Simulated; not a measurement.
# P3O8K, r2SCAN: a self-consistent calculation at fixed positions

Program: an electronic-structure code (development build), plane waves with its own PAW datasets. The cell is a known structure type with other elements put in, at an estimated volume, with no exact symmetry. It was generated, and needn't be a real material.

## Input

Lengths are in Å, energies in eV and positions fractional. Keys for the starting density, mixing and convergence are left out.

```yaml
crystal:
  lattice:
    - [4.47985201, 2.78641527, 0.01378373]
    - [4.58816498, -2.95611281, -0.01520424]
    - [0.7067488, -0.05358939, -8.02248204]
  atoms:
    - { symbol: P, position: [0.623986, 0.623346, 0.706837] }
    - { symbol: P, position: [0.379084, 0.390549, 0.286573] }
    - { symbol: O, position: [0.227787, 0.211487, 0.449268] }
    - { symbol: O, position: [0.795309, 0.768332, 0.551512] }
    - { symbol: P, position: [0.014088, 0.990083, 0.50874] }
    - { symbol: K, position: [0.000877, 0.989054, 0.993549] }
    - { symbol: O, position: [0.274475, 0.755431, 0.683701] }
    - { symbol: O, position: [0.220085, 0.729287, 0.330063] }
    - { symbol: O, position: [0.736188, 0.236961, 0.321255] }
    - { symbol: O, position: [0.77159, 0.257125, 0.675111] }
    - { symbol: O, position: [0.679119, 0.695956, 0.906505] }
    - { symbol: O, position: [0.309967, 0.317074, 0.100945] }
kpoints:
  mp_grid: { grid: [4, 4, 3], shift: [0.5, 0.5, 0.5] }
magnetization:
  spin_polarized: false
scf:
  occupations: { method: fermi_dirac, width: 0.014 }
  lower_state_search: "off"
hamiltonian:
  pseudopotentials: { kind: paw }
  xc: r2scan
basis:
  ecutwfc: 500
```

## Result

- Free energy: -8362.3745 eV per cell, -696.8645 eV per atom (its zero depends on the PAW datasets)
- Energy extrapolated to zero smearing: -8362.3745 eV per cell
- Valence electrons: 72
- k-points at the start of the run: 24
- Spin: not polarised

Electrons near each atom are the smooth valence density's integral over a sphere (radii in Å: P 1.39, O 0.95, K 1.40). The spheres may overlap, only waves up to 11 Å⁻¹ are summed, and the values aren't ionic charges.

| Atom | Electrons |
|---|---|
| P 1 | 5.90 |
| P 2 | 6.11 |
| O 3 | 5.55 |
| O 4 | 5.58 |
| P 5 | 4.46 |
| K 6 | 7.79 |
| O 7 | 5.69 |
| O 8 | 5.65 |
| O 9 | 5.61 |
| O 10 | 5.57 |
| O 11 | 5.53 |
| O 12 | 5.60 |

Long-wave Fourier components of the smooth valence density, as its integral over the cell times exp(-iG·r), in electrons:

| h k l | d, Å | Re | Im |
|---|---|---|---|
| 0 0 1 | 8.022 | -9.72 | 0.43 |
| 0 1 0 | 4.926 | 2.90 | 1.04 |
| 1 0 0 | 4.765 | 3.83 | -0.45 |
| 1 1 0 | 4.514 | 12.8 | 1.08 |
| 0 1 1 | 4.307 | -12.5 | 1.22 |
| 1 0 1 | 4.167 | -12.6 | 0.25 |
| 0 1 -1 | 4.096 | 12.2 | -0.41 |
| 1 1 1 | 4.090 | 9.62 | 0.59 |
| 1 0 -1 | 4.030 | 10.5 | 0.20 |
| 0 0 2 | 4.011 | 3.69 | 0.32 |
| 1 1 -1 | 3.795 | -12.6 | -0.41 |
| 0 1 2 | 3.200 | 6.75 | 1.79 |
| 1 1 2 | 3.138 | -9.41 | 0.47 |
| 1 0 2 | 3.128 | 7.63 | 0.11 |

This state isn't known to be the ground state.
